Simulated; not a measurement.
# Pd2B2Zn, a composed functional: a self-consistent calculation at fixed positions

Program: an electronic-structure code (development build), plane waves with its own PAW datasets. The cell is a known structure type with other elements put in, then strained and with its atoms displaced. It was generated, and needn't be a real material.

## Input

Lengths are in Å, energies in eV and positions fractional. Keys for the starting density, mixing and convergence are left out.

```yaml
crystal:
  lattice:
    - [-0.064491, 3.024442, -0.073494]
    - [2.977317, -0.064491, 0.067884]
    - [1.311843, 1.636492, -6.40869]
  atoms:
    - { symbol: Pd, position: [0.397513, 0.419796, 0.211196] }
    - { symbol: Pd, position: [0.62392, 0.537714, 0.761328] }
    - { symbol: B, position: [0.72032, 0.185953, 0.509861] }
    - { symbol: B, position: [0.211177, 0.79638, 0.510134] }
    - { symbol: Zn, position: [0.933003, 0.042861, 0.011231] }
kpoints:
  mp_grid: { grid: [6, 6, 3], shift: [0.5, 0.5, 0.0] }
magnetization:
  spin_polarized: false
scf:
  occupations: { method: fermi_dirac, width: 0.0953 }
  lower_state_search: "off"
hamiltonian:
  pseudopotentials: { kind: paw }
  xc:
    exchange: { pbe: { weight: 1.0, kappa: 1.252, mu: 0.1049 } }
    correlation: pbe
basis:
  ecutwfc: 420
```

## Result

- Free energy: -17338.2077 eV per cell, -3467.6415 eV per atom (its zero depends on the PAW datasets)
- Energy extrapolated to zero smearing: -17338.1816 eV per cell
- Valence electrons: 54
- k-points at the start of the run: 54
- Spin: not polarised

Electrons near each atom are the smooth valence density's integral over a sphere (radii in Å: Pd 1.40, B 1.15, Zn 1.40). The spheres may overlap, only waves up to 11 Å⁻¹ are summed, and the values aren't ionic charges.

| Atom | Electrons |
|---|---|
| Pd 1 | 17.56 |
| Pd 2 | 17.68 |
| B 3 | 2.82 |
| B 4 | 2.79 |
| Zn 5 | 11.88 |

Long-wave Fourier components of the smooth valence density, as its integral over the cell times exp(-iG·r), in electrons:

| h k l | d, Å | Re | Im |
|---|---|---|---|
| 0 0 1 | 6.396 | 11.0 | -0.04 |
| 0 0 2 | 3.198 | -11.3 | -5.63 |
| 1 0 1 | 2.970 | -9.75 | 2.56 |
| 0 1 0 | 2.924 | -12.1 | -5.01 |
| 1 0 0 | 2.908 | -9.47 | 4.59 |
| 0 1 1 | 2.868 | -4.10 | -5.20 |
| 1 0 2 | 2.521 | 17.4 | 3.20 |
| 0 1 -1 | 2.490 | 10.8 | -1.37 |
| 1 0 -1 | 2.411 | 16.2 | 1.90 |
| 0 1 2 | 2.390 | 21.0 | 1.41 |
| 1 -1 0 | 2.164 | 19.3 | 1.01 |
| 0 0 3 | 2.132 | -1.52 | -3.07 |
| 1 -1 1 | 2.092 | 13.7 | 3.05 |
| 1 1 1 | 2.076 | 20.2 | 2.58 |

This state isn't known to be the ground state.
